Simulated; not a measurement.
# MnO2H2, PBE +U with spin-orbit coupling: a self-consistent calculation at fixed positions

Program: an electronic-structure code (development build), plane waves with its own PAW datasets. The cell is strained, with displaced atoms. It was generated, and needn't be a real material.

## Input

Lengths are in Å, energies in eV and positions fractional. Keys for the starting density, mixing and convergence are left out.

```yaml
crystal:
  lattice:
    - [1.600006, 2.753731, 0.078562]
    - [-1.546762, 2.722991, 0.016809]
    - [0.085124, 0.075902, 4.328599]
  atoms:
    - { symbol: Mn, position: [0.98771, 0.009389, 0.998259], spin: 4.5, spin_axis: [0.50223, 0.86438, 0.02466] }
    - { symbol: O, position: [0.328775, 0.328693, 0.224315] }
    - { symbol: O, position: [0.665279, 0.662834, 0.77325] }
    - { symbol: H, position: [0.322504, 0.344823, 0.446614] }
    - { symbol: H, position: [0.661353, 0.669724, 0.553334] }
kpoints:
  mp_grid: { grid: [7, 7, 4], shift: [0.0, 0.0, 0.5] }
magnetization:
  noncollinear: true
  spin_orbit: true
scf:
  occupations: { method: fermi_dirac, width: 0.0812 }
hamiltonian:
  pseudopotentials: { kind: paw_fr }
  xc: pbe
  hubbard:
    projectors: all-electron-ortho-atomic
    sites: [{ species: Mn, l: d, u: 4.13, j: 0.56 }]
basis:
  ecutwfc: 420
```

## Result

- Free energy: -5064.8703 eV per cell, -1012.9741 eV per atom (its zero depends on the PAW datasets)
- Energy extrapolated to zero smearing: -5064.8703 eV per cell
- Valence electrons: 29
- k-points at the start of the run: 196
- Spin: spinor wavefunctions
- Total spin moment of the cell: about (4.1, 1.8, -2.1) μB

Electrons near each atom are the smooth valence density's integral over a sphere (radii in Å: Mn 1.40, O 0.95, H 0.66). The spheres may overlap, only waves up to 11 Å⁻¹ are summed, and the values aren't ionic charges. The spin moments are the program's own, under a smooth weight round each atom that overlaps its neighbours', so an atom can show some of a neighbour's spin and they needn't add up to the total.

| Atom | Electrons | Spin moment (x, y, z), μB |
|---|---|---|
| Mn 1 | 14.69 | 3.52, 1.56, -1.84 |
| O 2 | 5.95 | 0.44, 0.19, -0.23 |
| O 3 | 5.97 | 0.44, 0.19, -0.23 |
| H 4 | 1.08 | 0.11, 0.05, -0.06 |
| H 5 | 1.11 | 0.11, 0.05, -0.06 |

Eigenvalues of the Hubbard occupation matrices (spin and orbital together):

- Mn 1 3d: 0.02 0.03 0.03 0.11 0.12 0.99 0.99 0.99 1.00 1.00

Long-wave Fourier components of the smooth valence density, as its integral over the cell times exp(-iG·r), in electrons:

| h k l | d, Å | Re | Im |
|---|---|---|---|
| 0 0 1 | 4.324 | 12.5 | 0.14 |
| 1 0 0 | 2.749 | 5.15 | 0.66 |
| 1 1 0 | 2.737 | 5.00 | -0.02 |
| 0 1 0 | 2.705 | 5.04 | -0.66 |
| 1 0 1 | 2.375 | 1.92 | 0.60 |
| 1 1 1 | 2.349 | 15.2 | 0.57 |
| 0 1 -1 | 2.310 | 15.0 | -0.52 |
| 1 1 -1 | 2.277 | 2.04 | -0.18 |
| 0 1 1 | 2.277 | 2.02 | -0.65 |
| 1 0 -1 | 2.268 | 14.8 | 0.66 |
| 0 0 2 | 2.162 | 2.19 | 0.08 |
| 1 0 2 | 1.743 | 7.70 | 0.69 |
| 1 1 2 | 1.726 | 9.59 | 0.48 |
| 0 1 -2 | 1.703 | 9.34 | -0.46 |

This state isn't known to be the ground state.
